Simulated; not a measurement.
# O6Cr2, r2SCAN: a self-consistent calculation at fixed positions

Program: an electronic-structure code (development build), plane waves with its own PAW datasets. The cell matches entry 1535017 of the Crystallography Open Database, at 1.000 times its volume per atom.

## Input

Lengths are in Å, energies in eV and positions fractional. Keys for the starting density, mixing and convergence are left out.

```yaml
crystal:
  lattice:
    - [2.3945, 4.2785, 0.0]
    - [2.3945, -4.2785, 0.0]
    - [0.0, 0.0, -5.743]
  atoms:
    - { symbol: O, position: [0.142, 0.458, 0.75] }
    - { symbol: O, position: [0.458, 0.142, 0.25] }
    - { symbol: Cr, position: [0.9, 0.1, 0.75], spin: 3.0 }
    - { symbol: Cr, position: [0.1, 0.9, 0.25], spin: 3.0 }
    - { symbol: O, position: [0.883, 0.883, 0.0] }
    - { symbol: O, position: [0.883, 0.883, 0.5] }
    - { symbol: O, position: [0.658, 0.208, 0.75] }
    - { symbol: O, position: [0.208, 0.658, 0.25] }
kpoints:
  mp_grid: { grid: [4, 4, 3], shift: [0.0, 0.0, 0.0] }
magnetization:
  spin_polarized: true
scf:
  occupations: { method: gaussian, width: 0.0209 }
hamiltonian:
  pseudopotentials: { kind: paw }
  xc: r2scan
basis:
  ecutwfc: 500
```

## Result

- Free energy: -10171.3781 eV per cell, -1271.4223 eV per atom (its zero depends on the PAW datasets)
- Energy extrapolated to zero smearing: -10171.3781 eV per cell
- Valence electrons: 64
- k-points at the start of the run: 14
- Spin: collinear, with every site's spin moment under 0.01 μB

Electrons near each atom are the smooth valence density's integral over a sphere (radii in Å: O 0.95, Cr 1.40). The spheres may overlap, only waves up to 11 Å⁻¹ are summed, and the values aren't ionic charges.

| Atom | Electrons |
|---|---|
| O 1 | 5.78 |
| O 2 | 5.78 |
| Cr 3 | 17.02 |
| Cr 4 | 17.02 |
| O 5 | 5.76 |
| O 6 | 5.76 |
| O 7 | 5.76 |
| O 8 | 5.76 |

Long-wave Fourier components of the smooth valence density, as its integral over the cell times exp(-iG·r), in electrons:

| h k l | d, Å | Re | Im |
|---|---|---|---|
| 1 -1 0 | 4.279 | 3.12 | 0.00 |
| 0 1 0 | 4.179 | 21.9 | 0.95 |
| 1 0 0 | 4.179 | 21.9 | 0.95 |
| 1 -1 1 | 3.431 | -24.5 | 0.00 |
| 1 -1 -1 | 3.431 | 24.5 | 0.00 |
| 0 1 1 | 3.379 | 17.6 | -3.73 |
| 0 1 -1 | 3.379 | -17.6 | 3.73 |
| 1 0 1 | 3.379 | -17.6 | 3.73 |
| 1 0 -1 | 3.379 | 17.6 | -3.73 |
| 0 0 2 | 2.872 | -26.2 | 0.00 |
| 1 -2 0 | 2.451 | 5.96 | -13.5 |
| 2 -1 0 | 2.451 | 5.96 | 13.5 |
| 1 1 0 | 2.394 | 15.2 | 17.2 |
| 1 -1 2 | 2.384 | 12.8 | 0.00 |

This state isn't known to be the ground state.
